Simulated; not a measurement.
# Mo2P2O10, a composed functional: a self-consistent calculation at fixed positions

Program: an electronic-structure code (development build), plane waves with its own PAW datasets. The cell is strained, with displaced atoms. It was generated, and needn't be a real material.

## Input

Lengths are in Å, energies in eV and positions fractional. Keys for the starting density, mixing and convergence are left out.

```yaml
crystal:
  lattice:
    - [3.585341, 3.504225, 0.011605]
    - [3.562738, -3.481021, 0.020003]
    - [3.312938, 0.018311, -6.221367]
  atoms:
    - { symbol: Mo, position: [0.742353, 0.262677, 0.499901] }
    - { symbol: Mo, position: [0.252599, 0.726479, 0.010592] }
    - { symbol: P, position: [0.844654, 0.624632, 0.775834] }
    - { symbol: P, position: [0.621475, 0.854718, 0.275638] }
    - { symbol: O, position: [0.060757, 0.416649, 0.271168] }
    - { symbol: O, position: [0.420056, 0.075733, 0.778257] }
    - { symbol: O, position: [0.909798, 0.874676, 0.589598] }
    - { symbol: O, position: [0.865574, 0.895053, 0.082949] }
    - { symbol: O, position: [0.095462, 0.543455, 0.862163] }
    - { symbol: O, position: [0.548333, 0.09454, 0.36199] }
    - { symbol: O, position: [0.787091, 0.371982, 0.730496] }
    - { symbol: O, position: [0.377827, 0.79386, 0.213915] }
    - { symbol: O, position: [0.557807, 0.545324, 0.943218] }
    - { symbol: O, position: [0.553934, 0.549968, 0.44928] }
kpoints:
  mp_grid: { grid: [4, 4, 3], shift: [0.5, 0.0, 0.0] }
magnetization:
  spin_polarized: false
scf:
  occupations: { method: fermi_dirac, width: 0.101 }
  lower_state_search: "off"
hamiltonian:
  pseudopotentials: { kind: paw }
  xc: { exchange: r2scan, correlation: pbesol }
basis:
  ecutwfc: 500
```

## Result

- Free energy: -17171.6363 eV per cell, -1226.5454 eV per atom (its zero depends on the PAW datasets)
- Energy extrapolated to zero smearing: -17171.5119 eV per cell
- Valence electrons: 98
- k-points at the start of the run: 24
- Spin: not polarised

Electrons near each atom are the smooth valence density's integral over a sphere (radii in Å: Mo 1.40, P 1.39, O 0.95). The spheres may overlap, only waves up to 11 Å⁻¹ are summed, and the values aren't ionic charges.

| Atom | Electrons |
|---|---|
| Mo 1 | 14.06 |
| Mo 2 | 13.90 |
| P 3 | 11.06 |
| P 4 | 10.58 |
| O 5 | 5.86 |
| O 6 | 5.74 |
| O 7 | 6.10 |
| O 8 | 6.07 |
| O 9 | 5.97 |
| O 10 | 6.03 |
| O 11 | 6.13 |
| O 12 | 6.12 |
| O 13 | 6.18 |
| O 14 | 6.15 |

Long-wave Fourier components of the smooth valence density, as its integral over the cell times exp(-iG·r), in electrons:

| h k l | d, Å | Re | Im |
|---|---|---|---|
| 0 0 1 | 6.236 | 0.90 | -0.22 |
| 1 0 0 | 4.699 | -6.13 | 10.4 |
| 0 1 0 | 4.678 | -7.66 | 9.02 |
| 1 0 1 | 4.600 | -1.55 | -17.0 |
| 0 1 1 | 4.569 | 1.05 | 17.0 |
| 1 1 1 | 3.570 | -1.28 | 1.44 |
| 1 -1 0 | 3.493 | -20.6 | -0.43 |
| 1 0 -1 | 3.249 | 7.83 | -24.2 |
| 0 1 -1 | 3.245 | -8.90 | 24.6 |
| 1 1 0 | 3.162 | 10.6 | 1.97 |
| 1 0 2 | 3.152 | 1.60 | -5.94 |
| 0 1 2 | 3.139 | 4.78 | -5.42 |
| 0 0 2 | 3.118 | 4.89 | 6.26 |
| 1 -1 1 | 3.050 | 13.5 | 5.82 |

This state isn't known to be the ground state.
